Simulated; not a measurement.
# Eu4Pd2Tl6, a composed functional: a self-consistent calculation at fixed positions

Program: an electronic-structure code (development build), plane waves with its own PAW datasets. The cell is a known structure type with other elements put in, at an estimated volume. It was generated, and needn't be a real material.

## Input

Lengths are in Å, energies in eV and positions fractional. Keys for the starting density, mixing and convergence are left out.

```yaml
crystal:
  lattice:
    - [4.547414, 7.876349, 0.0]
    - [-4.547414, 7.876349, 0.0]
    - [0.0, 0.0, 4.765415]
  atoms:
    - { symbol: Eu, position: [0.5, 0.5, 0.0] }
    - { symbol: Eu, position: [0.5, 0.0, 0.0] }
    - { symbol: Eu, position: [0.0, 0.5, 0.0] }
    - { symbol: Pd, position: [0.3333, 0.3334, 0.5] }
    - { symbol: Pd, position: [0.6666, 0.6667, 0.5] }
    - { symbol: Tl, position: [0.16376, 0.16376, 0.5] }
    - { symbol: Tl, position: [0.83624, 0.32752, 0.5] }
    - { symbol: Tl, position: [0.67248, 0.16376, 0.5] }
    - { symbol: Tl, position: [0.83624, 0.83624, 0.5] }
    - { symbol: Tl, position: [0.16376, 0.67248, 0.5] }
    - { symbol: Tl, position: [0.32752, 0.83624, 0.5] }
    - { symbol: Eu, position: [0.0, 0.0, 0.0] }
kpoints:
  mp_grid: { grid: [3, 3, 4], shift: [0.0, 0.0, 0.0] }
magnetization:
  spin_polarized: false
scf:
  occupations: { method: fermi_dirac }
  lower_state_search: standard
hamiltonian:
  pseudopotentials: { kind: paw }
  xc: { exchange: r2scan, correlation: pbesol }
basis:
  ecutwfc: 500
```

## Result

- Free energy: -117963.6849 eV per cell, -9830.3071 eV per atom (its zero depends on the PAW datasets)
- Energy extrapolated to zero smearing: -117963.3543 eV per cell
- Valence electrons: 182
- k-points at the start of the run: 12
- Spin: not polarised

Electrons near each atom are the smooth valence density's integral over a sphere (radii in Å: Eu 1.40, Pd 1.40, Tl 1.40). The spheres may overlap, only waves up to 11 Å⁻¹ are summed, and the values aren't ionic charges.

| Atom | Electrons |
|---|---|
| Eu 1 | 14.57 |
| Eu 2 | 14.57 |
| Eu 3 | 14.57 |
| Pd 4 | 17.32 |
| Pd 5 | 17.32 |
| Tl 6 | 11.60 |
| Tl 7 | 11.60 |
| Tl 8 | 11.60 |
| Tl 9 | 11.60 |
| Tl 10 | 11.60 |
| Tl 11 | 11.60 |
| Eu 12 | 14.64 |

Long-wave Fourier components of the smooth valence density, as its integral over the cell times exp(-iG·r), in electrons:

| h k l | d, Å | Re | Im |
|---|---|---|---|
| 0 1 0 | 7.876 | -3.63 | 0.01 |
| 1 0 0 | 7.876 | -3.63 | -0.01 |
| 1 1 0 | 7.876 | -3.62 | 0.00 |
| 0 0 1 | 4.765 | -37.9 | 0.00 |
| 1 -1 0 | 4.547 | 10.4 | 0.02 |
| 1 2 0 | 4.547 | 10.4 | -0.01 |
| 2 1 0 | 4.547 | 10.4 | 0.01 |
| 0 1 1 | 4.077 | 4.07 | 0.00 |
| 0 1 -1 | 4.077 | 4.07 | 0.00 |
| 1 0 1 | 4.077 | 4.07 | 0.00 |
| 1 0 -1 | 4.077 | 4.07 | 0.00 |
| 1 1 1 | 4.077 | 4.07 | 0.00 |
| 1 1 -1 | 4.077 | 4.07 | 0.00 |
| 0 2 0 | 3.938 | 6.36 | 0.01 |

This state isn't known to be the ground state.
